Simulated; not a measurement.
# Br6TeCs2, a composed functional: a self-consistent calculation at fixed positions

Program: an electronic-structure code (development build), plane waves with its own PAW datasets. The cell is strained, with displaced atoms. It was generated, and needn't be a real material.

## Input

Lengths are in Å, energies in eV and positions fractional. Keys for the starting density, mixing and convergence are left out.

```yaml
crystal:
  lattice:
    - [0.033522, 5.53419, 5.513573]
    - [5.583359, -0.051575, 5.59867]
    - [5.558022, 5.59395, -0.026238]
  atoms:
    - { symbol: Br, position: [0.729312, 0.24992, 0.299182] }
    - { symbol: Br, position: [0.29049, 0.727451, 0.2034] }
    - { symbol: Br, position: [0.262982, 0.729505, 0.778388] }
    - { symbol: Br, position: [0.752872, 0.227859, 0.765381] }
    - { symbol: Br, position: [0.23963, 0.244902, 0.727028] }
    - { symbol: Br, position: [0.744287, 0.731417, 0.270643] }
    - { symbol: Te, position: [0.945939, 0.040798, 0.026363] }
    - { symbol: Cs, position: [0.276641, 0.245875, 0.270992] }
    - { symbol: Cs, position: [0.783639, 0.764412, 0.733907] }
kpoints:
  mp_grid: { grid: [2, 2, 2], shift: [0, 0, 0] }
magnetization:
  spin_polarized: false
scf:
  occupations: { method: methfessel_paxton, width: 0.1294 }
hamiltonian:
  pseudopotentials: { kind: paw }
  xc:
    exchange: pbe
    correlation: pbe
    exx: { coeff: 0.228, omega: 0.235 }
basis:
  ecutwfc: 420
```

## Result

The hybrid ran on the mesh above. Its free energy and density were then corrected to a 3×3×3 mesh, by adding the change that a PBE run showed between the two meshes.

- Free energy: -35052.3899 eV per cell, -3894.7100 eV per atom (its zero depends on the PAW datasets)
- Valence electrons: 76
- k-points at the start of the run: 8
- Spin: not polarised

Electrons near each atom are the smooth valence density's integral over a sphere (radii in Å: Br 1.40, Te 1.40, Cs 1.40). The spheres may overlap, only waves up to 11 Å⁻¹ are summed, and the values aren't ionic charges.

| Atom | Electrons |
|---|---|
| Br 1 | 6.03 |
| Br 2 | 6.02 |
| Br 3 | 6.01 |
| Br 4 | 6.07 |
| Br 5 | 6.02 |
| Br 6 | 6.00 |
| Te 7 | 13.67 |
| Cs 8 | 6.69 |
| Cs 9 | 6.68 |

Long-wave Fourier components of the smooth valence density, as the integral over the cell of the density times exp(-iG·r), in electrons:

| h k l | d, Å | Re | Im |
|---|---|---|---|
| 0 1 0 | 6.495 | 12.8 | -3.20 |
| 0 0 1 | 6.455 | 11.9 | -1.83 |
| 1 1 1 | 6.416 | 16.0 | -0.89 |
| 1 0 0 | 6.364 | 10.7 | 4.29 |
| 1 0 1 | 5.589 | 11.3 | 3.46 |
| 1 1 0 | 5.568 | 11.7 | 3.47 |
| 0 1 1 | 5.554 | 10.0 | 0.61 |
| 0 1 -1 | 3.985 | 11.6 | 0.47 |
| 1 2 1 | 3.953 | 10.8 | -5.16 |
| 1 1 2 | 3.943 | 11.8 | -2.21 |
| 1 -1 0 | 3.936 | 10.1 | 7.34 |
| 1 0 -1 | 3.912 | 9.87 | -0.58 |
| 2 1 1 | 3.906 | 10.6 | -3.21 |
| 1 -1 1 | 3.388 | 5.50 | 4.72 |

This state isn't known to be the ground state.
